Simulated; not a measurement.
# Ru, r2SCAN: a self-consistent calculation at fixed positions

Program: an electronic-structure code (development build), plane waves with its own PAW datasets. The system is an isolated atom, molecule or cluster in a periodic box.

## Input

Lengths are in Å, energies in eV and positions fractional. Keys for the starting density, mixing and convergence are left out.

```yaml
crystal:
  lattice:
    - [8.773117, 0.0, 0.0]
    - [0.0, 9.796758, 0.0]
    - [0.0, 0.0, 9.828181]
  atoms:
    - { symbol: Ru, position: [0.388131, 0.642137, 0.316688] }
kpoints:
  mp_grid: { grid: [1, 1, 1], shift: [0.0, 0.0, 0.0] }
magnetization:
  spin_polarized: false
scf:
  occupations: { method: fermi_dirac, width: 0.044 }
  lower_state_search: "off"
hamiltonian:
  pseudopotentials: { kind: paw }
  xc: r2scan
basis:
  ecutwfc: 500
```

## Result

- Free energy: -5881.4012 eV per cell, -5881.4012 eV per atom (its zero depends on the PAW datasets)
- Energy extrapolated to zero smearing: -5881.2970 eV per cell
- Valence electrons: 16
- k-points at the start of the run: 1
- Spin: not polarised

Electrons near each atom are the smooth valence density's integral over a sphere (radii in Å: Ru 1.40). The spheres may overlap, only waves up to 11 Å⁻¹ are summed, and the values aren't ionic charges.

| Atom | Electrons |
|---|---|
| Ru 1 | 14.67 |

Long-wave Fourier components of the smooth valence density, as its integral over the cell times exp(-iG·r), in electrons:

| h k l | d, Å | Re | Im |
|---|---|---|---|
| 0 0 1 | 9.828 | -6.17 | -13.9 |
| 0 1 0 | 9.797 | -9.51 | 11.8 |
| 1 0 0 | 8.773 | -11.4 | -9.67 |
| 0 1 1 | 6.938 | 13.9 | 3.69 |
| 0 1 -1 | 6.938 | -6.58 | -12.8 |
| 1 0 1 | 6.545 | -3.98 | 13.7 |
| 1 0 -1 | 6.545 | 12.8 | -6.17 |
| 1 1 0 | 6.536 | 14.0 | -2.69 |
| 1 -1 0 | 6.536 | -0.36 | 14.2 |
| 1 1 1 | 5.442 | -7.75 | -11.1 |
| 1 1 -1 | 5.442 | -3.07 | 13.2 |
| 1 -1 1 | 5.442 | 12.5 | -5.20 |
| 1 -1 -1 | 5.442 | -12.2 | -5.82 |
| 0 0 2 | 4.914 | -8.77 | 9.75 |

A later search on this cell and these settings reached a state 107 meV per atom lower, so the state above isn't the ground state.
